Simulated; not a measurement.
# F6Rb3Cr, LDA: a self-consistent calculation at fixed positions

Program: an electronic-structure code (development build), plane waves with its own PAW datasets. The cell is a crystal's, with a point defect. It was generated, and needn't be a real material.

## Input

Lengths are in Å, energies in eV and positions fractional. Keys for the starting density, mixing and convergence are left out.

```yaml
crystal:
  lattice:
    - [0.046411, 4.515927, 4.503025]
    - [4.450882, 0.137105, 4.41233]
    - [4.586408, 4.560759, 0.001579]
  atoms:
    - { symbol: F, position: [0.836626, 0.189233, 0.210697] }
    - { symbol: F, position: [0.274227, 0.768145, 0.173591] }
    - { symbol: F, position: [0.186831, 0.765894, 0.80348] }
    - { symbol: F, position: [0.76612, 0.204678, 0.78651] }
    - { symbol: F, position: [0.207773, 0.243902, 0.776151] }
    - { symbol: F, position: [0.733235, 0.843586, 0.231737] }
    - { symbol: Rb, position: [0.275127, 0.258988, 0.230022] }
    - { symbol: Rb, position: [0.777592, 0.755471, 0.719038] }
    - { symbol: Rb, position: [0.495803, 0.482502, 0.534441] }
    - { symbol: Cr, position: [0.021037, 0.021761, 0.964437] }
kpoints:
  mp_grid: { grid: [4, 4, 4], shift: [0.0, 0.5, 0.0] }
magnetization:
  spin_polarized: false
scf:
  occupations: { method: fermi_dirac }
  lower_state_search: "off"
hamiltonian:
  pseudopotentials: { kind: paw }
  xc: lda
basis:
  ecutwfc: 420
```

## Result

- Free energy: -17606.1728 eV per cell, -1760.6173 eV per atom (its zero depends on the PAW datasets)
- Energy extrapolated to zero smearing: -17605.9685 eV per cell
- Valence electrons: 83
- k-points at the start of the run: 32
- Spin: not polarised

Electrons near each atom are the smooth valence density's integral over a sphere (radii in Å: F 0.96, Rb 1.40, Cr 1.40). The spheres may overlap, only waves up to 11 Å⁻¹ are summed, and the values aren't ionic charges.

| Atom | Electrons |
|---|---|
| F 1 | 6.68 |
| F 2 | 6.64 |
| F 3 | 6.69 |
| F 4 | 6.69 |
| F 5 | 6.72 |
| F 6 | 6.65 |
| Rb 7 | 7.43 |
| Rb 8 | 7.43 |
| Rb 9 | 7.60 |
| Cr 10 | 14.13 |

Long-wave Fourier components of the smooth valence density, as its integral over the cell times exp(-iG·r), in electrons:

| h k l | d, Å | Re | Im |
|---|---|---|---|
| 1 1 1 | 5.236 | 11.3 | -0.20 |
| 0 0 1 | 5.233 | 14.6 | 4.17 |
| 1 0 0 | 5.165 | 11.7 | -1.87 |
| 0 1 0 | 5.026 | 14.4 | -2.63 |
| 0 1 1 | 4.492 | 18.7 | -3.22 |
| 1 0 1 | 4.466 | 18.0 | 0.51 |
| 1 1 0 | 4.455 | 18.1 | 1.78 |
| 1 1 2 | 3.234 | 13.6 | -2.10 |
| 1 0 -1 | 3.196 | 13.0 | -9.87 |
| 2 1 1 | 3.188 | 11.1 | -4.68 |
| 1 2 1 | 3.131 | 14.2 | 1.33 |
| 0 1 -1 | 3.121 | 13.2 | 1.26 |
| 1 -1 0 | 3.104 | 13.1 | 7.66 |
| 0 1 2 | 2.746 | 2.13 | 5.41 |

This state isn't known to be the ground state.
